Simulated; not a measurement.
# Bi2Cl2, PBE: a self-consistent calculation at fixed positions

Program: an electronic-structure code (development build), plane waves with its own PAW datasets. The cell is a known structure type with other elements put in, then strained and with its atoms displaced. It was generated, and needn't be a real material.

## Input

Lengths are in Å, energies in eV and positions fractional. Keys for the starting density, mixing and convergence are left out.

```yaml
crystal:
  lattice:
    - [4.046165, -0.007054, -0.010436]
    - [-2.029191, 3.528493, 0.008475]
    - [-2.048519, 1.186946, 9.086773]
  atoms:
    - { symbol: Bi, position: [0.2529, 0.807699, 0.65981] }
    - { symbol: Bi, position: [0.886882, 0.273381, 0.352026] }
    - { symbol: Cl, position: [0.39076, 0.569745, 0.158691] }
    - { symbol: Cl, position: [0.579947, 0.380412, 0.842344] }
kpoints:
  mp_grid: { grid: [5, 5, 2], shift: [0.0, 0.5, 0.0] }
magnetization:
  spin_polarized: false
scf:
  occupations: { method: fermi_dirac }
  lower_state_search: "off"
hamiltonian:
  pseudopotentials: { kind: paw }
  xc: pbe
basis:
  ecutwfc: 420
```

## Result

- Free energy: -26953.1579 eV per cell, -6738.2895 eV per atom (its zero depends on the PAW datasets)
- Energy extrapolated to zero smearing: -26953.1346 eV per cell
- Valence electrons: 44
- k-points at the start of the run: 26
- Spin: not polarised

Electrons near each atom are the smooth valence density's integral over a sphere (radii in Å: Bi 1.40, Cl 1.28). The spheres may overlap, only waves up to 11 Å⁻¹ are summed, and the values aren't ionic charges.

| Atom | Electrons |
|---|---|
| Bi 1 | 12.59 |
| Bi 2 | 12.59 |
| Cl 3 | 6.16 |
| Cl 4 | 6.17 |

Long-wave Fourier components of the smooth valence density, as its integral over the cell times exp(-iG·r), in electrons:

| h k l | d, Å | Re | Im |
|---|---|---|---|
| 0 0 1 | 9.080 | -8.45 | 0.54 |
| 0 0 2 | 4.540 | -11.7 | 0.57 |
| 0 1 0 | 3.495 | -4.98 | -1.58 |
| 1 -1 -1 | 3.488 | -3.46 | 0.08 |
| 1 0 0 | 3.474 | -0.22 | -3.76 |
| 0 1 1 | 3.414 | -14.7 | 4.43 |
| 1 -1 0 | 3.399 | -11.9 | 2.58 |
| 1 0 -1 | 3.396 | -15.8 | 6.73 |
| 1 -1 -2 | 3.130 | 5.19 | -0.96 |
| 0 1 -1 | 3.128 | 5.31 | -3.77 |
| 1 0 1 | 3.111 | 0.71 | -4.48 |
| 0 0 3 | 3.027 | 8.23 | -1.65 |
| 0 1 2 | 2.962 | 18.8 | -3.58 |
| 1 0 -2 | 2.952 | 16.0 | -3.36 |

This state isn't known to be the ground state.
